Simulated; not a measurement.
# Fe2N4C2, PBE +U: a self-consistent calculation at fixed positions

Program: an electronic-structure code (development build), plane waves with its own PAW datasets. The cell is a slab in vacuum. It was generated, and needn't be a real material.

## Input

Lengths are in Å, energies in eV and positions fractional. Keys for the starting density, mixing and convergence are left out.

```yaml
crystal:
  lattice:
    - [5.715752, 0.0, 0.0]
    - [-0.020804, -9.325978, 0.0]
    - [0.0, 0.0, 17.04724606]
  atoms:
    - { symbol: Fe, position: [0.245479, 0.499064, 0.49944394] }
    - { symbol: Fe, position: [0.242895, 0.998992, 0.50041227] }
    - { symbol: "N", position: [0.902572, 0.375598, 0.50026776] }
    - { symbol: "N", position: [0.584245, 0.880606, 0.50138574] }
    - { symbol: "N", position: [0.905826, 0.123956, 0.49905001] }
    - { symbol: "N", position: [0.570627, 0.620583, 0.50110258] }
    - { symbol: C, position: [0.916056, 0.249337, 0.49861426] }
    - { symbol: C, position: [0.578286, 0.753387, 0.50016286] }
kpoints:
  mp_grid: { grid: [3, 2, 1], shift: [0.0, 0.5, 0.0] }
magnetization:
  spin_polarized: false
scf:
  occupations: { method: fermi_dirac }
hamiltonian:
  pseudopotentials: { kind: paw }
  xc: pbe
  hubbard:
    projectors: all-electron-ortho-atomic
    sites: [{ species: Fe, l: d, u_eff: 5.14 }]
efield:
  axis: 3
  dipole_correction: true
basis:
  ecutwfc: 420
```

## Result

- Free energy: -10980.4068 eV per cell, -1372.5509 eV per atom (its zero depends on the PAW datasets)
- Energy extrapolated to zero smearing: -10980.3898 eV per cell
- Valence electrons: 60
- k-points at the start of the run: 3
- Spin: not polarised

Electrons near each atom are the smooth valence density's integral over a sphere (radii in Å: Fe 1.40, N 1.02, C 1.06). The spheres may overlap, only waves up to 11 Å⁻¹ are summed, and the values aren't ionic charges.

| Atom | Electrons |
|---|---|
| Fe 1 | 14.76 |
| Fe 2 | 14.73 |
| N 3 | 5.30 |
| N 4 | 5.29 |
| N 5 | 5.32 |
| N 6 | 5.18 |
| C 7 | 5.62 |
| C 8 | 5.34 |

Eigenvalues of the Hubbard occupation matrices (for one spin):

- Fe 1 3d: 0.05 0.22 0.96 1.00 1.00
- Fe 2 3d: 0.04 0.23 0.96 1.00 1.00

Long-wave Fourier components of the smooth valence density, as the integral over the cell of the density times exp(-iG·r), in electrons:

| h k l | d, Å | Re | Im |
|---|---|---|---|
| 0 0 1 | 17.047 | -59.1 | 0.01 |
| 0 1 0 | 9.326 | 0.10 | -0.18 |
| 0 0 2 | 8.524 | 56.7 | -0.03 |
| 0 1 1 | 8.182 | -0.21 | 0.25 |
| 0 1 -1 | 8.182 | 0.00 | 0.12 |
| 0 1 2 | 6.292 | 0.30 | -0.31 |
| 0 1 -2 | 6.292 | -0.09 | -0.05 |
| 1 0 0 | 5.716 | 0.42 | -15.1 |
| 0 0 3 | 5.682 | -53.1 | 0.04 |
| 1 0 1 | 5.419 | -0.45 | 14.9 |
| 1 0 -1 | 5.419 | -0.40 | 15.1 |
| 1 -1 0 | 4.878 | -0.48 | 16.4 |
| 1 1 0 | 4.869 | 1.18 | -15.9 |
| 0 1 3 | 4.853 | -0.38 | 0.37 |

This state isn't known to be the ground state. Spin polarisation was switched off, and a magnetic state may lie much lower.
